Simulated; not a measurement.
# CuO5Au2Sc2, a composed functional: a self-consistent calculation at fixed positions

Program: an electronic-structure code (development build), plane waves with its own PAW datasets. The cell is a stack of two films. It was generated, and needn't be a real material.

## Input

Lengths are in Å, energies in eV and positions fractional. Keys for the starting density, mixing and convergence are left out.

```yaml
crystal:
  lattice:
    - [3.185207, -0.020557, -0.014041]
    - [1.5748, 2.787656, -0.039025]
    - [-0.073991, -0.194747, 16.516372]
  atoms:
    - { symbol: Cu, position: [0.300544, 0.371737, 0.103535] }
    - { symbol: O, position: [0.629568, 0.704883, 0.02864] }
    - { symbol: Au, position: [0.294406, 0.019205, 0.641701] }
    - { symbol: Au, position: [0.607819, 0.364606, 0.233393] }
    - { symbol: Sc, position: [0.933595, 0.757845, 0.446677] }
    - { symbol: Sc, position: [0.871412, 0.736744, 0.854699] }
    - { symbol: O, position: [0.245266, 0.050177, 0.509341] }
    - { symbol: O, position: [0.617371, 0.377998, 0.925028] }
    - { symbol: O, position: [0.256423, 0.04715, 0.782837] }
    - { symbol: O, position: [0.664881, 0.364745, 0.377607] }
kpoints:
  mp_grid: { grid: [6, 6, 1], shift: [0.5, 0.5, 0.0] }
magnetization:
  spin_polarized: true
scf:
  occupations: { method: fermi_dirac }
hamiltonian:
  pseudopotentials: { kind: paw }
  xc: { exchange: r2scan, correlation: pbe }
basis:
  ecutwfc: 500
```

## Result

- Free energy: -40080.4479 eV per cell, -4008.0448 eV per atom (its zero depends on the PAW datasets)
- Energy extrapolated to zero smearing: -40080.4018 eV per cell
- Valence electrons: 109
- k-points at the start of the run: 18
- Spin: collinear
- Total spin moment of the cell: about 1.6 μB

Electrons near each atom are the smooth valence density's integral over a sphere (radii in Å: Cu 1.40, O 0.95, Au 1.40, Sc 1.40). The spheres may overlap, only waves up to 11 Å⁻¹ are summed, and the values aren't ionic charges. The spin moments are the program's own, from other spheres that don't overlap.

| Atom | Electrons | Spin moment, μB |
|---|---|---|
| Cu 1 | 18.29 | 0.35 |
| O 2 | 5.34 | 0.85 |
| Au 3 | 17.58 | 0.00 |
| Au 4 | 17.67 | 0.03 |
| Sc 5 | 9.98 | 0.00 |
| Sc 6 | 9.77 | 0.01 |
| O 7 | 5.76 | 0.00 |
| O 8 | 5.61 | 0.29 |
| O 9 | 5.66 | 0.01 |
| O 10 | 5.69 | 0.01 |

Long-wave Fourier components of the smooth valence density, as its integral over the cell times exp(-iG·r), in electrons:

| h k l | d, Å | Re | Im |
|---|---|---|---|
| 0 0 1 | 16.513 | 3.74 | -6.79 |
| 0 0 2 | 8.256 | -1.38 | -12.5 |
| 0 0 3 | 5.504 | -9.26 | -2.32 |
| 0 0 4 | 4.128 | -13.3 | 4.28 |
| 0 0 5 | 3.303 | -2.76 | -28.2 |
| 0 1 0 | 2.797 | -5.15 | -12.8 |
| 1 0 0 | 2.783 | -14.7 | -9.30 |
| 0 1 -1 | 2.768 | -5.99 | -31.2 |
| 1 1 0 | 2.752 | -2.87 | 1.04 |
| 0 0 6 | 2.752 | -10.6 | 9.11 |
| 0 1 1 | 2.747 | -35.3 | 20.3 |
| 1 0 1 | 2.746 | 1.20 | 13.8 |
| 1 0 -1 | 2.743 | -19.5 | -7.37 |
| 1 1 -1 | 2.724 | -21.3 | 28.4 |

This state isn't known to be the ground state.
